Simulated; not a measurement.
# Hg10Ce2, PBE: a self-consistent calculation at fixed positions

Program: an electronic-structure code (development build), plane waves with its own PAW datasets. The cell is a known structure type with other elements put in, at an estimated volume. It was generated, and needn't be a real material.

## Input

Lengths are in Å, energies in eV and positions fractional. Keys for the starting density, mixing and convergence are left out.

```yaml
crystal:
  lattice:
    - [0.0, 10.70530845, 0.0]
    - [6.18071809, 0.0, 0.0]
    - [0.0, 0.0, 4.81242412]
  atoms:
    - { symbol: Hg, position: [0.33335, 0.99995, 0.0] }
    - { symbol: Hg, position: [0.83335, 0.49995, 0.0] }
    - { symbol: Hg, position: [0.16665, 0.49995, 0.0] }
    - { symbol: Hg, position: [0.66665, 0.99995, 0.0] }
    - { symbol: Ce, position: [0.0, 0.0, 0.0], spin: 1.0 }
    - { symbol: Ce, position: [0.5, 0.5, 0.0], spin: -1.0 }
    - { symbol: Hg, position: [0.0, 0.5, 0.5] }
    - { symbol: Hg, position: [0.5, 0.0, 0.5] }
    - { symbol: Hg, position: [0.25, 0.25, 0.5] }
    - { symbol: Hg, position: [0.75, 0.75, 0.5] }
    - { symbol: Hg, position: [0.25, 0.75, 0.5] }
    - { symbol: Hg, position: [0.75, 0.25, 0.5] }
kpoints:
  mp_grid: { grid: [2, 3, 4], shift: [0.0, 0.0, 0.5] }
magnetization:
  spin_polarized: true
scf:
  occupations: { method: fermi_dirac }
hamiltonian:
  pseudopotentials: { kind: paw }
  xc: pbe
basis:
  ecutwfc: 420
```

## Result

- Free energy: -151286.3980 eV per cell, -12607.1998 eV per atom (its zero depends on the PAW datasets)
- Energy extrapolated to zero smearing: -151286.1102 eV per cell
- Valence electrons: 224
- k-points at the start of the run: 8
- Spin: collinear

Electrons near each atom are the smooth valence density's integral over a sphere (radii in Å: Hg 1.40, Ce 1.40). The spheres may overlap, only waves up to 11 Å⁻¹ are summed, and the values aren't ionic charges. The spin moments are the program's own, from other spheres that don't overlap.

| Atom | Electrons | Spin moment, μB |
|---|---|---|
| Hg 1 | 18.60 | 0.00 |
| Hg 2 | 18.60 | 0.00 |
| Hg 3 | 18.60 | 0.00 |
| Hg 4 | 18.60 | 0.00 |
| Ce 5 | 9.21 | 1.25 |
| Ce 6 | 9.21 | -1.25 |
| Hg 7 | 18.58 | 0.00 |
| Hg 8 | 18.58 | 0.00 |
| Hg 9 | 18.58 | 0.00 |
| Hg 10 | 18.58 | 0.00 |
| Hg 11 | 18.58 | 0.00 |
| Hg 12 | 18.58 | 0.00 |

Long-wave Fourier components of the smooth valence density, as its integral over the cell times exp(-iG·r), in electrons:

| h k l | d, Å | Re | Im |
|---|---|---|---|
| 1 1 0 | 5.353 | -51.2 | -0.01 |
| 1 -1 0 | 5.353 | -51.2 | 0.01 |
| 2 0 0 | 5.353 | -51.2 | 0.00 |
| 0 0 1 | 4.812 | -17.3 | 0.00 |
| 1 1 1 | 3.579 | 11.7 | -0.01 |
| 1 1 -1 | 3.579 | 11.7 | -0.01 |
| 1 -1 1 | 3.579 | 11.7 | 0.01 |
| 1 -1 -1 | 3.579 | 11.7 | 0.01 |
| 2 0 1 | 3.579 | 11.7 | 0.00 |
| 2 0 -1 | 3.579 | 11.7 | 0.00 |
| 0 2 0 | 3.090 | 35.1 | 0.03 |
| 3 1 0 | 3.090 | 35.0 | 0.02 |
| 3 -1 0 | 3.090 | 35.0 | -0.02 |
| 2 2 0 | 2.676 | 52.4 | -0.01 |

This state isn't known to be the ground state. An open f shell has many self-consistent states, and a run often ends in a higher one.
